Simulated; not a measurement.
# LiClO4Bi2, PBE with spin-orbit coupling: a self-consistent calculation at fixed positions

Program: an electronic-structure code (development build), plane waves with its own PAW datasets. The cell is a known structure type with other elements put in, at an estimated volume, with no exact symmetry. It was generated, and needn't be a real material.

## Input

Lengths are in Å, energies in eV and positions fractional. Keys for the starting density, mixing and convergence are left out.

```yaml
crystal:
  lattice:
    - [3.84614674, -0.01788443, -0.02351814]
    - [-0.01788443, 3.96037816, 0.06320704]
    - [-0.05428514, 0.14589537, 8.84113828]
  atoms:
    - { symbol: Li, position: [0.983388, 0.986112, 0.984991] }
    - { symbol: Cl, position: [0.000604, 0.04161, 0.487792] }
    - { symbol: O, position: [0.489909, 0.057963, 0.849016] }
    - { symbol: O, position: [0.949838, 0.560429, 0.844474] }
    - { symbol: O, position: [0.49515, 0.069945, 0.146151] }
    - { symbol: O, position: [0.965885, 0.425551, 0.150632] }
    - { symbol: Bi, position: [0.560454, 0.467541, 0.716913] }
    - { symbol: Bi, position: [0.550638, 0.477114, 0.300217] }
kpoints:
  mp_grid: { grid: [5, 5, 2], shift: [0.5, 0.5, 0.5] }
magnetization:
  noncollinear: true
  spin_orbit: true
scf:
  occupations: { method: methfessel_paxton, width: 0.0627 }
hamiltonian:
  pseudopotentials: { kind: paw_fr }
  xc: pbe
basis:
  ecutwfc: 420
```

## Result

- Free energy: -28425.6112 eV per cell, -3553.2014 eV per atom (its zero depends on the PAW datasets)
- Energy extrapolated to zero smearing: -28425.6093 eV per cell
- Valence electrons: 64
- k-points at the start of the run: 25
- Spin: spinor wavefunctions, with every site's spin moment under 0.01 μB

Electrons near each atom are the smooth valence density's integral over a sphere (radii in Å: Li 1.40, Cl 1.28, O 0.95, Bi 1.40). The spheres may overlap, only waves up to 11 Å⁻¹ are summed, and the values aren't ionic charges.

| Atom | Electrons |
|---|---|
| Li 1 | 2.68 |
| Cl 2 | 6.20 |
| O 3 | 5.55 |
| O 4 | 5.62 |
| O 5 | 5.41 |
| O 6 | 5.45 |
| Bi 7 | 13.13 |
| Bi 8 | 12.75 |

Long-wave Fourier components of the smooth valence density, as its integral over the cell times exp(-iG·r), in electrons:

| h k l | d, Å | Re | Im |
|---|---|---|---|
| 0 0 1 | 8.837 | 2.90 | 0.40 |
| 0 0 2 | 4.419 | -17.7 | 3.04 |
| 0 1 0 | 3.959 | -12.8 | -8.81 |
| 1 0 0 | 3.846 | -11.9 | 8.95 |
| 0 1 1 | 3.657 | -0.25 | -0.81 |
| 0 1 -1 | 3.570 | 5.92 | -0.17 |
| 1 0 -1 | 3.542 | 2.73 | 0.17 |
| 1 0 1 | 3.511 | 0.98 | -0.45 |
| 0 1 2 | 2.997 | 15.2 | 2.02 |
| 0 0 3 | 2.946 | -7.42 | -2.71 |
| 1 0 -2 | 2.918 | 17.5 | -4.33 |
| 0 1 -2 | 2.902 | 21.6 | 3.03 |
| 1 0 2 | 2.884 | 16.2 | -5.45 |
| 1 -1 0 | 2.771 | 2.52 | -11.6 |

A later search on this cell and these settings reached a state 34 meV per atom lower, so the state above isn't the ground state.
